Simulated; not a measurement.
# Cr2F4, LDA +U: a self-consistent calculation at fixed positions

Program: an electronic-structure code (development build), plane waves with its own PAW datasets. The cell is a known structure type with other elements put in, at an estimated volume. It was generated, and needn't be a real material.

## Input

Lengths are in Å, energies in eV and positions fractional. Keys for the starting density, mixing and convergence are left out.

```yaml
crystal:
  lattice:
    - [4.98612414, 0.0, 0.0]
    - [0.0, 4.98612414, 0.0]
    - [0.0, 0.0, 3.27763707]
  atoms:
    - { symbol: Cr, position: [0.0, 0.0, 0.0], spin: 4.0 }
    - { symbol: Cr, position: [0.5, 0.5, 0.5], spin: 4.0 }
    - { symbol: F, position: [0.304, 0.304, 0.0] }
    - { symbol: F, position: [0.696, 0.696, 0.0] }
    - { symbol: F, position: [0.804, 0.196, 0.5] }
    - { symbol: F, position: [0.196, 0.804, 0.5] }
kpoints:
  mp_grid: { grid: [4, 4, 6], shift: [0.0, 0.0, 0.0] }
magnetization:
  spin_polarized: true
scf:
  occupations: { method: fermi_dirac, width: 0.0476 }
hamiltonian:
  pseudopotentials: { kind: paw }
  xc: lda
  hubbard:
    projectors: all-electron-ortho-atomic
    sites: [{ species: Cr, l: d, u_eff: 2.89 }]
basis:
  ecutwfc: 420
```

## Result

- Free energy: -9819.3373 eV per cell, -1636.5562 eV per atom (its zero depends on the PAW datasets)
- Energy extrapolated to zero smearing: -9819.3370 eV per cell
- Valence electrons: 56
- k-points at the start of the run: 24
- Spin: collinear
- Total spin moment of the cell: about 8.0 μB

Electrons near each atom are the smooth valence density's integral over a sphere (radii in Å: Cr 1.40, F 0.96). The spheres may overlap, only waves up to 11 Å⁻¹ are summed, and the values aren't ionic charges. The spin moments are the program's own, from other spheres that don't overlap.

| Atom | Electrons | Spin moment, μB |
|---|---|---|
| Cr 1 | 13.03 | 3.28 |
| Cr 2 | 13.03 | 3.28 |
| F 3 | 6.69 | 0.03 |
| F 4 | 6.69 | 0.03 |
| F 5 | 6.69 | 0.03 |
| F 6 | 6.69 | 0.03 |

Long-wave Fourier components of the smooth valence density, as the integral over the cell of the density times exp(-iG·r), in electrons:

| h k l | d, Å | Re | Im |
|---|---|---|---|
| 1 1 0 | 3.526 | 22.9 | 0.00 |
| 1 -1 0 | 3.526 | 22.9 | 0.00 |
| 0 1 1 | 2.739 | 10.7 | 0.00 |
| 0 1 -1 | 2.739 | 10.7 | 0.00 |
| 1 0 1 | 2.739 | 10.7 | 0.00 |
| 1 0 -1 | 2.739 | 10.7 | 0.00 |
| 0 2 0 | 2.493 | 1.42 | 0.00 |
| 2 0 0 | 2.493 | 1.42 | 0.00 |
| 1 1 1 | 2.401 | -16.7 | 0.00 |
| 1 1 -1 | 2.401 | -16.7 | 0.00 |
| 1 -1 1 | 2.401 | 16.7 | 0.00 |
| 1 -1 -1 | 2.401 | 16.7 | 0.00 |
| 1 2 0 | 2.230 | 10.6 | 0.00 |
| 1 -2 0 | 2.230 | -10.6 | 0.00 |

This state isn't known to be the ground state.
